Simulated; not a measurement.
# Cl4IPrBi2, r2SCAN: a self-consistent calculation at fixed positions

Program: an electronic-structure code (development build), plane waves with its own PAW datasets. The cell is a known structure type with other elements put in, then strained and with its atoms displaced. It was generated, and needn't be a real material.

## Input

Lengths are in Å, energies in eV and positions fractional. Keys for the starting density, mixing and convergence are left out.

```yaml
crystal:
  lattice:
    - [4.562103, -0.009039, -0.012654]
    - [-0.009039, 4.506968, 0.046509]
    - [-0.030668, 0.112717, 11.347467]
  atoms:
    - { symbol: Cl, position: [0.511325, 0.993106, 0.862922] }
    - { symbol: Cl, position: [0.983034, 0.48584, 0.857068] }
    - { symbol: Cl, position: [0.460956, 0.003775, 0.149079] }
    - { symbol: Cl, position: [0.010194, 0.510523, 0.15864] }
    - { symbol: I, position: [0.035305, 0.965825, 0.497227] }
    - { symbol: Pr, position: [0.030202, 0.01345, 0.000387] }
    - { symbol: Bi, position: [0.548188, 0.464303, 0.735171] }
    - { symbol: Bi, position: [0.514142, 0.489574, 0.285153] }
kpoints:
  mp_grid: { grid: [4, 4, 2], shift: [0.0, 0.5, 0.5] }
magnetization:
  spin_polarized: false
scf:
  occupations: { method: fermi_dirac, width: 0.0921 }
  lower_state_search: standard
hamiltonian:
  pseudopotentials: { kind: paw }
  xc: r2scan
basis:
  ecutwfc: 500
```

## Result

- Free energy: -43636.4852 eV per cell, -5454.5606 eV per atom (its zero depends on the PAW datasets)
- Energy extrapolated to zero smearing: -43636.2496 eV per cell
- Valence electrons: 88
- k-points at the start of the run: 16
- Spin: not polarised

Electrons near each atom are the smooth valence density's integral over a sphere (radii in Å: Cl 1.28, I 1.40, Pr 1.40, Bi 1.40). The spheres may overlap, only waves up to 11 Å⁻¹ are summed, and the values aren't ionic charges.

| Atom | Electrons |
|---|---|
| Cl 1 | 6.38 |
| Cl 2 | 6.42 |
| Cl 3 | 6.36 |
| Cl 4 | 6.33 |
| I 5 | 15.01 |
| Pr 6 | 10.54 |
| Bi 7 | 12.81 |
| Bi 8 | 12.67 |

Long-wave Fourier components of the smooth valence density, as its integral over the cell times exp(-iG·r), in electrons:

| h k l | d, Å | Re | Im |
|---|---|---|---|
| 0 0 1 | 11.346 | 7.24 | -0.73 |
| 0 0 2 | 5.673 | -4.49 | 3.88 |
| 1 0 0 | 4.562 | 0.20 | -1.02 |
| 0 1 0 | 4.506 | 0.11 | -1.07 |
| 1 0 -1 | 4.241 | 2.50 | 0.59 |
| 1 0 1 | 4.225 | -5.90 | 0.16 |
| 0 1 1 | 4.217 | 1.22 | -3.28 |
| 0 1 -1 | 4.159 | -2.95 | -2.81 |
| 0 0 3 | 3.782 | -12.7 | -0.16 |
| 1 0 -2 | 3.564 | 35.9 | -5.06 |
| 0 1 2 | 3.564 | 36.3 | 2.36 |
| 1 0 2 | 3.546 | 32.4 | -8.93 |
| 0 1 -2 | 3.494 | 35.4 | 6.28 |
| 1 -1 0 | 3.212 | 16.2 | -11.4 |

This state isn't known to be the ground state.
